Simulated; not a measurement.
# Zr8Ni4, PBE +U: a self-consistent calculation at fixed positions

Program: an electronic-structure code (development build), plane waves with its own PAW datasets. The cell is a slab in vacuum. It was generated, and needn't be a real material.

## Input

Lengths are in Å, energies in eV and positions fractional. Keys for the starting density, mixing and convergence are left out.

```yaml
crystal:
  lattice:
    - [8.680177, 0.0, 0.0]
    - [-0.788324, 5.359073, 0.0]
    - [0.0, 0.0, 17.877068]
  atoms:
    - { symbol: Zr, position: [0.401692, 0.963345, 0.071757] }
    - { symbol: Zr, position: [0.883269, 0.551174, 0.205917] }
    - { symbol: Zr, position: [0.802858, 0.0607, 0.092569] }
    - { symbol: Zr, position: [0.250177, 0.659824, 0.24057] }
    - { symbol: Zr, position: [0.079323, 0.662715, 0.071711] }
    - { symbol: Zr, position: [0.514307, 0.216229, 0.20934] }
    - { symbol: Zr, position: [0.67277, 0.52527, 0.045297] }
    - { symbol: Zr, position: [0.120399, 0.136369, 0.187227] }
    - { symbol: Ni, position: [0.1048, 0.135201, 0.029204], spin: 2.0 }
    - { symbol: Ni, position: [0.552577, 0.720079, 0.178192], spin: 2.0 }
    - { symbol: Ni, position: [0.347732, 0.426883, 0.107457], spin: 2.0 }
    - { symbol: Ni, position: [0.801855, 0.053858, 0.247108], spin: 2.0 }
kpoints:
  mp_grid: { grid: [2, 4, 1], shift: [0.0, 0.5, 0.0] }
magnetization:
  spin_polarized: true
scf:
  occupations: { method: fermi_dirac }
hamiltonian:
  pseudopotentials: { kind: paw }
  xc: pbe
  hubbard:
    sites: [{ species: Ni, l: d, u_eff: 4.67 }]
    projectors: all-electron-ortho-atomic
basis:
  ecutwfc: 420
```

## Result

- Free energy: -56813.9640 eV per cell, -4734.4970 eV per atom (its zero depends on the PAW datasets)
- Energy extrapolated to zero smearing: -56813.6621 eV per cell
- Valence electrons: 168
- k-points at the start of the run: 4
- Spin: collinear
- Total spin moment of the cell: about 1.6 μB

Electrons near each atom are the smooth valence density's integral over a sphere (radii in Å: Zr 1.40, Ni 1.38). The spheres may overlap, only waves up to 11 Å⁻¹ are summed, and the values aren't ionic charges. The spin moments are the program's own, from other spheres that don't overlap.

| Atom | Electrons | Spin moment, μB |
|---|---|---|
| Zr 1 | 9.95 | 0.00 |
| Zr 2 | 9.90 | 0.00 |
| Zr 3 | 9.93 | -0.07 |
| Zr 4 | 9.89 | -0.02 |
| Zr 5 | 9.94 | 0.00 |
| Zr 6 | 9.92 | -0.01 |
| Zr 7 | 9.87 | -0.04 |
| Zr 8 | 9.94 | -0.04 |
| Ni 9 | 17.34 | 0.93 |
| Ni 10 | 17.65 | 0.05 |
| Ni 11 | 17.74 | 0.03 |
| Ni 12 | 17.30 | 0.95 |

Long-wave Fourier components of the smooth valence density, as its integral over the cell times exp(-iG·r), in electrons:

| h k l | d, Å | Re | Im |
|---|---|---|---|
| 0 0 1 | 17.877 | 93.1 | -113 |
| 0 0 2 | 8.938 | -18.5 | -90.9 |
| 1 0 0 | 8.588 | -2.72 | -4.40 |
| 1 0 1 | 7.741 | 4.19 | -5.04 |
| 1 0 -1 | 7.741 | -4.47 | -20.2 |
| 1 0 2 | 6.193 | 0.56 | -7.02 |
| 1 0 -2 | 6.193 | 19.0 | -30.9 |
| 0 0 3 | 5.959 | -26.9 | -13.0 |
| 0 1 0 | 5.359 | 6.57 | -6.26 |
| 0 1 1 | 5.133 | 0.96 | -10.5 |
| 0 1 -1 | 5.133 | -0.10 | -3.44 |
| 1 0 3 | 4.896 | 0.13 | -0.56 |
| 1 0 -3 | 4.896 | 43.4 | -8.30 |
| 1 -1 0 | 4.876 | 21.1 | 24.3 |

This state isn't known to be the ground state.
